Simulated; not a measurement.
# GeCu2Se4Si, PBE: a self-consistent calculation at fixed positions

Program: an electronic-structure code (development build), plane waves with its own PAW datasets. The cell is a known structure type with other elements put in, then strained and with its atoms displaced. It was generated, and needn't be a real material.

## Input

Lengths are in Å, energies in eV and positions fractional. Keys for the starting density, mixing and convergence are left out.

```yaml
crystal:
  lattice:
    - [-0.270038, 5.690638, 0.106894]
    - [5.586596, -0.270038, -0.140213]
    - [2.793088, 2.607526, -5.487079]
  atoms:
    - { symbol: Ge, position: [0.471862, 0.511187, 0.998795] }
    - { symbol: Cu, position: [0.275211, 0.789182, 0.454388] }
    - { symbol: Cu, position: [0.740633, 0.219349, 0.512185] }
    - { symbol: Se, position: [0.417315, 0.456018, 0.669111] }
    - { symbol: Se, position: [0.565398, 0.113503, 0.283484] }
    - { symbol: Se, position: [0.844696, 0.841732, 0.733157] }
    - { symbol: Se, position: [0.136212, 0.607439, 0.241306] }
    - { symbol: Si, position: [0.007293, 0.963744, 0.038452] }
kpoints:
  mp_grid: { grid: [4, 4, 4], shift: [0.0, 0.0, 0.0] }
magnetization:
  spin_polarized: false
scf:
  occupations: { method: fermi_dirac }
  lower_state_search: "off"
hamiltonian:
  pseudopotentials: { kind: paw }
  xc: pbe
basis:
  ecutwfc: 420
```

## Result

- Free energy: -40055.5850 eV per cell, -5006.9481 eV per atom (its zero depends on the PAW datasets)
- Energy extrapolated to zero smearing: -40055.5576 eV per cell
- Valence electrons: 120
- k-points at the start of the run: 36
- Spin: not polarised

Electrons near each atom are the smooth valence density's integral over a sphere (radii in Å: Ge 1.40, Cu 1.40, Se 1.40, Si 1.40). The spheres may overlap, only waves up to 11 Å⁻¹ are summed, and the values aren't ionic charges.

| Atom | Electrons |
|---|---|
| Ge 1 | 13.22 |
| Cu 2 | 19.43 |
| Cu 3 | 18.68 |
| Se 4 | 15.10 |
| Se 5 | 15.67 |
| Se 6 | 15.22 |
| Se 7 | 15.34 |
| Si 8 | 2.98 |

Long-wave Fourier components of the smooth valence density, as its integral over the cell times exp(-iG·r), in electrons:

| h k l | d, Å | Re | Im |
|---|---|---|---|
| 0 0 1 | 5.463 | -29.7 | -5.63 |
| 1 0 0 | 5.103 | -20.8 | -2.29 |
| 0 1 1 | 5.054 | -16.3 | -0.06 |
| 1 0 1 | 4.963 | -14.0 | -1.99 |
| 0 1 0 | 4.865 | -7.96 | 8.34 |
| 1 -1 0 | 4.172 | -19.4 | 4.29 |
| 1 1 1 | 3.796 | -17.5 | 1.57 |
| 1 -1 -1 | 3.417 | 40.3 | -46.2 |
| 1 -1 1 | 3.223 | 31.0 | 46.6 |
| 1 1 2 | 3.131 | 51.2 | -37.5 |
| 0 1 2 | 3.115 | -9.07 | 3.89 |
| 1 0 -1 | 3.113 | 14.8 | -2.88 |
| 1 1 0 | 3.103 | 36.8 | 38.4 |
| 1 0 2 | 3.018 | -5.68 | -1.02 |

This state isn't known to be the ground state.
